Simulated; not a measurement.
# N4Sb4Se4, PBE with spin-orbit coupling: a self-consistent calculation at fixed positions

Program: an electronic-structure code (development build), plane waves with its own PAW datasets. The cell is a known structure type with other elements put in, at an estimated volume. It was generated, and needn't be a real material.

## Input

Lengths are in Å, energies in eV and positions fractional. Keys for the starting density, mixing and convergence are left out.

```yaml
crystal:
  lattice:
    - [5.893004, 0.0, 0.0]
    - [0.0, 5.893004, 0.0]
    - [0.0, 0.0, 5.893004]
  atoms:
    - { symbol: "N", position: [0.9933, 0.2612, 0.0022] }
    - { symbol: "N", position: [0.0067, 0.7388, 0.5022] }
    - { symbol: "N", position: [0.5067, 0.2612, 0.5022] }
    - { symbol: "N", position: [0.4933, 0.7388, 0.0022] }
    - { symbol: Sb, position: [0.3776, 0.6276, 0.3776] }
    - { symbol: Sb, position: [0.6224, 0.3724, 0.8776] }
    - { symbol: Sb, position: [0.1224, 0.6276, 0.8776] }
    - { symbol: Sb, position: [0.8776, 0.3724, 0.3776] }
    - { symbol: Se, position: [0.6224, 0.8724, 0.6224] }
    - { symbol: Se, position: [0.3776, 0.1276, 0.1224] }
    - { symbol: Se, position: [0.8776, 0.8724, 0.1224] }
    - { symbol: Se, position: [0.1224, 0.1276, 0.6224] }
kpoints:
  mp_grid: { grid: [3, 3, 3], shift: [0.5, 0.5, 0.5] }
magnetization:
  noncollinear: true
  spin_orbit: true
scf:
  occupations: { method: fermi_dirac, width: 0.0117 }
hamiltonian:
  pseudopotentials: { kind: paw_fr }
  xc: pbe
basis:
  ecutwfc: 420
```

## Result

- Free energy: -49346.4725 eV per cell, -4112.2060 eV per atom (its zero depends on the PAW datasets)
- Energy extrapolated to zero smearing: -49346.4723 eV per cell
- Valence electrons: 144
- k-points at the start of the run: 8
- Spin: spinor wavefunctions, with every site's spin moment under 0.01 μB

Electrons near each atom are the smooth valence density's integral over a sphere (radii in Å: N 1.02, Sb 1.40, Se 1.40). The spheres may overlap, only waves up to 11 Å⁻¹ are summed, and the values aren't ionic charges.

| Atom | Electrons |
|---|---|
| N 1 | 4.50 |
| N 2 | 4.50 |
| N 3 | 4.50 |
| N 4 | 4.50 |
| Sb 5 | 13.08 |
| Sb 6 | 13.08 |
| Sb 7 | 13.08 |
| Sb 8 | 13.08 |
| Se 9 | 14.93 |
| Se 10 | 14.93 |
| Se 11 | 14.93 |
| Se 12 | 14.93 |

Long-wave Fourier components of the smooth valence density, as its integral over the cell times exp(-iG·r), in electrons:

| h k l | d, Å | Re | Im |
|---|---|---|---|
| 0 1 0 | 5.893 | 3.14 | 0.00 |
| 1 1 0 | 4.167 | -3.10 | 0.00 |
| 1 -1 0 | 4.167 | 3.10 | 0.00 |
| 1 1 1 | 3.402 | 2.70 | 17.2 |
| 1 1 -1 | 3.402 | -2.70 | 17.2 |
| 1 -1 1 | 3.402 | -2.70 | -17.2 |
| 1 -1 -1 | 3.402 | 2.70 | -17.2 |
| 0 0 2 | 2.946 | 15.7 | -8.52 |
| 0 2 0 | 2.946 | -15.6 | 0.00 |
| 2 0 0 | 2.946 | 15.7 | 0.00 |
| 0 1 2 | 2.635 | -0.62 | -49.4 |
| 0 1 -2 | 2.635 | -0.62 | 49.4 |
| 1 2 0 | 2.635 | -49.5 | 0.00 |
| 1 -2 0 | 2.635 | 49.5 | 0.00 |

This state isn't known to be the ground state.
